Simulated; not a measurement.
# Sm2Se6Yb2, PBE: a self-consistent calculation at fixed positions

Program: an electronic-structure code (development build), plane waves with its own PAW datasets. The cell is strained, with displaced atoms. It was generated, and needn't be a real material.

## Input

Lengths are in Å, energies in eV and positions fractional. Keys for the starting density, mixing and convergence are left out.

```yaml
crystal:
  lattice:
    - [4.105767, 0.005919, -0.001282]
    - [2.043182, -6.640628, -0.022253]
    - [0.003178, -0.032683, -10.05462]
  atoms:
    - { symbol: Sm, position: [0.727912, 0.481177, 0.736469], spin: 5.0 }
    - { symbol: Sm, position: [0.233286, 0.483967, 0.288304], spin: 5.0 }
    - { symbol: Se, position: [0.318037, 0.267997, 0.942275] }
    - { symbol: Se, position: [0.62415, 0.695204, 0.443335] }
    - { symbol: Se, position: [0.586784, 0.711913, 0.04586] }
    - { symbol: Se, position: [0.309725, 0.291402, 0.561658] }
    - { symbol: Se, position: [0.056535, 0.847638, 0.747553] }
    - { symbol: Se, position: [0.902188, 0.199131, 0.258344] }
    - { symbol: Yb, position: [0.010113, 0.009715, 0.027102], spin: 1.0 }
    - { symbol: Yb, position: [0.015016, 0.000704, 0.505942], spin: 1.0 }
kpoints:
  mp_grid: { grid: [5, 3, 2], shift: [0.5, 0.0, 0.5] }
magnetization:
  spin_polarized: true
  magnetic_field: -375.84
scf:
  occupations: { method: fermi_dirac }
hamiltonian:
  pseudopotentials: { kind: paw }
  xc: pbe
basis:
  ecutwfc: 420
```

## Result

- Free energy: -76908.9243 eV per cell, -7690.8924 eV per atom (its zero depends on the PAW datasets)
- Energy extrapolated to zero smearing: -76908.5240 eV per cell
- Valence electrons: 176
- k-points at the start of the run: 15
- Spin: collinear
- Total spin moment of the cell: about -11.2 μB

Electrons near each atom are the smooth valence density's integral over a sphere (radii in Å: Sm 1.40, Se 1.40, Yb 1.40). The spheres may overlap, only waves up to 11 Å⁻¹ are summed, and the values aren't ionic charges. The spin moments are the program's own, from other spheres that don't overlap.

| Atom | Electrons | Spin moment, μB |
|---|---|---|
| Sm 1 | 13.59 | -5.44 |
| Sm 2 | 13.68 | -5.33 |
| Se 3 | 15.00 | 0.04 |
| Se 4 | 15.06 | 0.09 |
| Se 5 | 14.95 | 0.03 |
| Se 6 | 15.12 | 0.07 |
| Se 7 | 15.00 | 0.05 |
| Se 8 | 15.22 | 0.06 |
| Yb 9 | 22.09 | -0.33 |
| Yb 10 | 22.05 | -0.28 |

Long-wave Fourier components of the smooth valence density, as its integral over the cell times exp(-iG·r), in electrons:

| h k l | d, Å | Re | Im |
|---|---|---|---|
| 0 0 1 | 10.055 | -5.67 | -1.09 |
| 0 1 0 | 6.644 | 15.5 | -7.01 |
| 0 1 1 | 5.559 | 0.29 | 1.41 |
| 0 1 -1 | 5.526 | 12.9 | -1.38 |
| 0 0 2 | 5.027 | 31.2 | -2.68 |
| 0 1 2 | 4.021 | 36.4 | -6.64 |
| 0 1 -2 | 3.996 | 35.9 | 14.4 |
| 1 0 0 | 3.926 | 29.3 | -7.99 |
| 1 1 0 | 3.920 | 28.0 | -14.0 |
| 1 0 -1 | 3.659 | -7.87 | 0.82 |
| 1 0 1 | 3.655 | 0.84 | -0.85 |
| 1 1 1 | 3.655 | -7.28 | -5.47 |
| 1 1 -1 | 3.649 | 7.13 | -1.22 |
| 0 0 3 | 3.352 | 11.9 | -6.77 |

This state isn't known to be the ground state. An open f shell has many self-consistent states, and a run often ends in a higher one.
